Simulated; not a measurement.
# NiCl2, PBE: a self-consistent calculation at fixed positions

Program: an electronic-structure code (development build), plane waves with its own PAW datasets. The cell matches entry 5910127 of the Crystallography Open Database, at 1.040 times its volume per atom.

## Input

Lengths are in Å, energies in eV and positions fractional. Keys for the starting density, mixing and convergence are left out.

```yaml
crystal:
  lattice:
    - [6.20985692, 0.0, 0.0]
    - [5.17232456, 3.43648214, 0.0]
    - [5.18666903, 1.56594762, 3.03456359]
  atoms:
    - { symbol: Ni, position: [0.0, 0.0, 0.0] }
    - { symbol: Cl, position: [0.25, 0.25, 0.25] }
    - { symbol: Cl, position: [0.75, 0.75, 0.75] }
kpoints:
  mp_grid: { grid: [6, 6, 6], shift: [0.0, 0.0, 0.5] }
magnetization:
  spin_polarized: false
scf:
  occupations: { method: fermi_dirac, width: 0.0445 }
  lower_state_search: "off"
hamiltonian:
  pseudopotentials: { kind: paw }
  xc: pbe
basis:
  ecutwfc: 420
```

## Result

- Free energy: -7999.5483 eV per cell, -2666.5161 eV per atom (its zero depends on the PAW datasets)
- Energy extrapolated to zero smearing: -7999.5127 eV per cell
- Valence electrons: 32
- k-points at the start of the run: 63
- Spin: not polarised

Electrons near each atom are the smooth valence density's integral over a sphere (radii in Å: Ni 1.38, Cl 1.28). The spheres may overlap, only waves up to 11 Å⁻¹ are summed, and the values aren't ionic charges.

| Atom | Electrons |
|---|---|
| Ni 1 | 17.08 |
| Cl 2 | 6.12 |
| Cl 3 | 6.12 |

Long-wave Fourier components of the smooth valence density, as the integral over the cell of the density times exp(-iG·r), in electrons:

| h k l | d, Å | Re | Im |
|---|---|---|---|
| 1 1 1 | 5.857 | 16.4 | 0.00 |
| 0 1 0 | 3.054 | 13.6 | 0.00 |
| 1 0 0 | 3.054 | 13.6 | 0.00 |
| 0 0 1 | 3.035 | 13.6 | 0.00 |
| 2 2 2 | 2.929 | 6.68 | 0.00 |
| 0 1 1 | 2.925 | 6.67 | 0.00 |
| 1 0 1 | 2.925 | 6.67 | 0.00 |
| 1 1 0 | 2.905 | 6.69 | 0.00 |
| 2 1 1 | 2.533 | 17.5 | 0.00 |
| 1 2 1 | 2.533 | 17.5 | 0.00 |
| 1 1 2 | 2.524 | 17.5 | 0.00 |
| 2 1 2 | 2.326 | 11.7 | 0.00 |
| 1 2 2 | 2.326 | 11.7 | 0.00 |
| 2 2 1 | 2.314 | 11.6 | 0.00 |

This state isn't known to be the ground state. Spin polarisation was switched off, and a magnetic state may lie much lower.
